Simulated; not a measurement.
# TeIBi, PBE: a self-consistent calculation at fixed positions

Program: an electronic-structure code (development build), plane waves with its own PAW datasets. The cell is strained, with displaced atoms. It was generated, and needn't be a real material.

## Input

Lengths are in Å, energies in eV and positions fractional. Keys for the starting density, mixing and convergence are left out.

```yaml
crystal:
  lattice:
    - [4.300401, -0.036727, 0.0081]
    - [-2.182007, 3.967322, -0.161903]
    - [0.012738, -0.286662, 6.810063]
  atoms:
    - { symbol: Te, position: [0.730146, 0.36085, 0.429326] }
    - { symbol: I, position: [0.365434, 0.660609, 0.71042] }
    - { symbol: Bi, position: [0.036981, 0.02735, 0.026938] }
kpoints:
  mp_grid: { grid: [5, 5, 3], shift: [0.5, 0.0, 0.5] }
magnetization:
  spin_polarized: false
scf:
  occupations: { method: gaussian, width: 0.0981 }
  lower_state_search: "off"
hamiltonian:
  pseudopotentials: { kind: paw }
  xc: pbe
basis:
  ecutwfc: 420
```

## Result

- Free energy: -26888.2685 eV per cell, -8962.7562 eV per atom (its zero depends on the PAW datasets)
- Energy extrapolated to zero smearing: -26888.2649 eV per cell
- Valence electrons: 48
- k-points at the start of the run: 38
- Spin: not polarised

Electrons near each atom are the smooth valence density's integral over a sphere (radii in Å: Te 1.40, I 1.40, Bi 1.40). The spheres may overlap, only waves up to 11 Å⁻¹ are summed, and the values aren't ionic charges.

| Atom | Electrons |
|---|---|
| Te 1 | 13.95 |
| I 2 | 15.00 |
| Bi 3 | 12.58 |

Long-wave Fourier components of the smooth valence density, as its integral over the cell times exp(-iG·r), in electrons:

| h k l | d, Å | Re | Im |
|---|---|---|---|
| 0 0 1 | 6.793 | -3.83 | 6.27 |
| 0 1 0 | 3.938 | -4.00 | -0.10 |
| 1 -1 0 | 3.800 | -1.32 | 2.72 |
| 1 0 0 | 3.748 | 0.06 | -0.08 |
| 0 1 -1 | 3.535 | 29.6 | 7.91 |
| 0 0 2 | 3.397 | 5.05 | -0.10 |
| 1 -1 1 | 3.378 | 2.10 | 2.22 |
| 1 0 -1 | 3.334 | -0.74 | -1.18 |
| 0 1 1 | 3.292 | 3.08 | -0.94 |
| 1 -1 -1 | 3.259 | 28.5 | 4.99 |
| 1 0 1 | 3.232 | 22.6 | -16.6 |
| 0 1 -2 | 2.683 | -0.88 | -7.82 |
| 1 -1 2 | 2.587 | 13.3 | -16.8 |
| 1 0 -2 | 2.564 | 20.2 | 9.45 |

This state isn't known to be the ground state.
